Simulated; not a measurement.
# Sb2Zn2Ba, HSE06: a self-consistent calculation at fixed positions

Program: an electronic-structure code (development build), plane waves with its own PAW datasets. The cell is a known structure type with other elements put in, at an estimated volume. It was generated, and needn't be a real material.

## Input

Lengths are in Å, energies in eV and positions fractional. Keys for the starting density, mixing and convergence are left out.

```yaml
crystal:
  lattice:
    - [0.0, 4.741598, 0.0]
    - [4.741598, 0.0, 0.0]
    - [2.370799, 2.370799, -5.797764]
  atoms:
    - { symbol: Sb, position: [0.38734, 0.38734, 0.22532] }
    - { symbol: Sb, position: [0.61266, 0.61266, 0.77468] }
    - { symbol: Zn, position: [0.75, 0.25, 0.5] }
    - { symbol: Zn, position: [0.25, 0.75, 0.5] }
    - { symbol: Ba, position: [0.0, 0.0, 0.0] }
kpoints:
  mp_grid: { grid: [3, 3, 2], shift: [0, 0, 0] }
magnetization:
  spin_polarized: false
scf:
  occupations: { method: gaussian, width: 0.0439 }
hamiltonian:
  pseudopotentials: { kind: paw }
  xc: hse06
basis:
  ecutwfc: 420
```

## Result

The hybrid ran on the mesh above. Its free energy and density were then corrected to a 4×4×3 mesh, by adding the change that a PBE run showed between the two meshes.

- Free energy: -25571.4380 eV per cell, -5114.2876 eV per atom (its zero depends on the PAW datasets)
- Valence electrons: 64
- k-points at the start of the run: 8
- Spin: not polarised

Electrons near each atom are the smooth valence density's integral over a sphere (radii in Å: Sb 1.40, Zn 1.40, Ba 1.40). The spheres may overlap, only waves up to 11 Å⁻¹ are summed, and the values aren't ionic charges.

| Atom | Electrons |
|---|---|
| Sb 1 | 13.23 |
| Sb 2 | 13.23 |
| Zn 3 | 11.12 |
| Zn 4 | 11.12 |
| Ba 5 | 7.38 |

Long-wave Fourier components of the smooth valence density, as the integral over the cell of the density times exp(-iG·r), in electrons:

| h k l | d, Å | Re | Im |
|---|---|---|---|
| 0 0 1 | 5.798 | -10.4 | 0.00 |
| 0 1 0 | 4.389 | -11.7 | 0.00 |
| 0 1 1 | 4.389 | -11.6 | 0.00 |
| 1 0 0 | 4.389 | -11.7 | 0.00 |
| 1 0 1 | 4.389 | -11.6 | 0.00 |
| 1 1 1 | 3.353 | 5.54 | 0.00 |
| 1 -1 0 | 3.353 | 5.53 | 0.00 |
| 0 1 2 | 2.996 | 12.7 | 0.00 |
| 0 1 -1 | 2.996 | 12.7 | 0.00 |
| 1 0 2 | 2.996 | 12.7 | 0.00 |
| 1 0 -1 | 2.996 | 12.7 | 0.00 |
| 1 1 0 | 2.902 | 22.4 | 0.00 |
| 1 1 2 | 2.902 | 22.4 | 0.00 |
| 1 -1 1 | 2.902 | 22.4 | 0.00 |

This state isn't known to be the ground state.
